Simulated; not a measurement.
# Cu2Ag2S2, PBE: a self-consistent calculation at fixed positions

Program: an electronic-structure code (development build), plane waves with its own PAW datasets. The cell is a known structure type with other elements put in, then strained and with its atoms displaced. It was generated, and needn't be a real material.

## Input

Lengths are in Å, energies in eV and positions fractional. Keys for the starting density, mixing and convergence are left out.

```yaml
crystal:
  lattice:
    - [4.087172, -0.073064, -0.026731]
    - [-0.072441, 3.897386, -0.004496]
    - [-0.04109, -0.006971, 6.195978]
  atoms:
    - { symbol: Cu, position: [0.241482, 0.750881, 0.119692] }
    - { symbol: Cu, position: [0.798076, 0.218216, 0.902783] }
    - { symbol: Ag, position: [0.292256, 0.226947, 0.423053] }
    - { symbol: Ag, position: [0.710836, 0.765596, 0.536223] }
    - { symbol: S, position: [0.291964, 0.26189, 0.861658] }
    - { symbol: S, position: [0.764098, 0.722018, 0.120463] }
kpoints:
  mp_grid: { grid: [5, 5, 3], shift: [0.0, 0.0, 0.5] }
magnetization:
  spin_polarized: false
scf:
  occupations: { method: fermi_dirac }
  lower_state_search: "off"
hamiltonian:
  pseudopotentials: { kind: paw }
  xc: pbe
basis:
  ecutwfc: 420
```

## Result

- Free energy: -30233.6269 eV per cell, -5038.9378 eV per atom (its zero depends on the PAW datasets)
- Energy extrapolated to zero smearing: -30233.5955 eV per cell
- Valence electrons: 88
- k-points at the start of the run: 38
- Spin: not polarised

Electrons near each atom are the smooth valence density's integral over a sphere (radii in Å: Cu 1.40, Ag 1.40, S 1.32). The spheres may overlap, only waves up to 11 Å⁻¹ are summed, and the values aren't ionic charges.

| Atom | Electrons |
|---|---|
| Cu 1 | 19.17 |
| Cu 2 | 19.15 |
| Ag 3 | 18.03 |
| Ag 4 | 17.97 |
| S 5 | 5.68 |
| S 6 | 5.83 |

Long-wave Fourier components of the smooth valence density, as the integral over the cell of the density times exp(-iG·r), in electrons:

| h k l | d, Å | Re | Im |
|---|---|---|---|
| 0 0 1 | 6.196 | 2.41 | -5.62 |
| 1 0 0 | 4.085 | -2.58 | -0.55 |
| 0 1 0 | 3.896 | 5.93 | 0.34 |
| 1 0 -1 | 3.431 | 34.0 | -2.24 |
| 1 0 1 | 3.390 | -12.9 | 2.04 |
| 0 1 -1 | 3.302 | -15.0 | -3.40 |
| 0 1 1 | 3.294 | 13.0 | -0.90 |
| 0 0 2 | 3.098 | 24.6 | 4.11 |
| 1 -1 0 | 2.872 | 0.65 | 4.17 |
| 1 1 0 | 2.769 | 0.07 | -0.51 |
| 1 -1 -1 | 2.613 | -29.1 | 4.23 |
| 1 -1 1 | 2.598 | -43.7 | 4.59 |
| 1 1 -1 | 2.538 | 36.8 | -1.03 |
| 1 1 1 | 2.518 | 39.8 | 1.12 |

This state isn't known to be the ground state.
